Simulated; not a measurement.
# Mn3ZnN, r2SCAN +U with spin-orbit coupling: a self-consistent calculation at fixed positions

Program: an electronic-structure code (development build), plane waves with its own PAW datasets. The cell matches entry 1009051 of the Crystallography Open Database, at 1.014 times its volume per atom.

## Input

Lengths are in Å, energies in eV and positions fractional. Keys for the starting density, mixing and convergence are left out.

```yaml
crystal:
  lattice:
    - [3.920289, 0.0, 0.0]
    - [0.0, 3.920289, 0.0]
    - [0.0, 0.0, 3.920289]
  atoms:
    - { symbol: Mn, position: [0.0, 0.5, 0.5], spin: 4.5, spin_axis: [1.0, 0.0, 0.0] }
    - { symbol: Mn, position: [0.5, 0.0, 0.5], spin: 4.5, spin_axis: [1.0, 0.0, 0.0] }
    - { symbol: Mn, position: [0.5, 0.5, 0.0], spin: 4.5, spin_axis: [1.0, 0.0, 0.0] }
    - { symbol: Zn, position: [0.0, 0.0, 0.0] }
    - { symbol: "N", position: [0.5, 0.5, 0.5] }
kpoints:
  mp_grid: { grid: [5, 5, 5], shift: [0.0, 0.0, 0.0] }
magnetization:
  noncollinear: true
  spin_orbit: true
scf:
  occupations: { method: fermi_dirac, width: 0.0152 }
hamiltonian:
  pseudopotentials: { kind: paw_fr }
  xc: r2scan
  hubbard:
    projectors: all-electron-ortho-atomic
    sites: [{ species: Mn, l: d, u_eff: 5.0 }]
basis:
  ecutwfc: 500
```

## Result

- Free energy: -15412.2924 eV per cell, -3082.4585 eV per atom (its zero depends on the PAW datasets)
- Energy extrapolated to zero smearing: -15412.2917 eV per cell
- Valence electrons: 62
- k-points at the start of the run: 125 (the crystal's symmetry wasn't imposed)
- Spin: spinor wavefunctions
- Total spin moment of the cell: about (3.9, 0.0, 0.0) μB

Electrons near each atom are the smooth valence density's integral over a sphere (radii in Å: Mn 1.40, Zn 1.40, N 1.02). The spheres may overlap, only waves up to 11 Å⁻¹ are summed, and the values aren't ionic charges. The spin moments are the program's own, under a smooth weight round each atom that overlaps its neighbours', so an atom can show some of a neighbour's spin and they needn't add up to the total.

| Atom | Electrons | Spin moment (x, y, z), μB |
|---|---|---|
| Mn 1 | 14.74 | 3.87, 0.00, 0.00 |
| Mn 2 | 14.74 | 3.87, 0.00, 0.00 |
| Mn 3 | 14.74 | -3.92, 0.00, 0.00 |
| Zn 4 | 11.58 | -0.09, 0.00, 0.00 |
| N 5 | 5.32 | 0.30, 0.00, 0.00 |

Eigenvalues of the Hubbard occupation matrices (spin and orbital together):

- Mn 1 3d: 0.05 0.08 0.10 0.15 0.24 0.90 0.98 0.99 0.99 0.99
- Mn 2 3d: 0.05 0.08 0.10 0.15 0.24 0.90 0.98 0.99 0.99 0.99
- Mn 3 3d: 0.06 0.08 0.08 0.08 0.26 0.91 0.98 0.98 0.99 0.99

Long-wave Fourier components of the smooth valence density, as its integral over the cell times exp(-iG·r), in electrons:

| h k l | d, Å | Re | Im |
|---|---|---|---|
| 0 0 1 | 3.920 | -6.16 | 0.00 |
| 0 1 0 | 3.920 | -6.19 | 0.00 |
| 1 0 0 | 3.920 | -6.19 | 0.00 |
| 0 1 1 | 2.772 | 1.48 | 0.00 |
| 0 1 -1 | 2.772 | 1.48 | 0.00 |
| 1 0 1 | 2.772 | 1.48 | 0.00 |
| 1 0 -1 | 2.772 | 1.48 | 0.00 |
| 1 1 0 | 2.772 | 1.45 | 0.00 |
| 1 -1 0 | 2.772 | 1.45 | 0.00 |
| 1 1 1 | 2.263 | 29.7 | 0.00 |
| 1 1 -1 | 2.263 | 29.7 | 0.00 |
| 1 -1 1 | 2.263 | 29.7 | 0.00 |
| 1 -1 -1 | 2.263 | 29.7 | 0.00 |
| 0 0 2 | 1.960 | 30.4 | 0.00 |

This state isn't known to be the ground state.
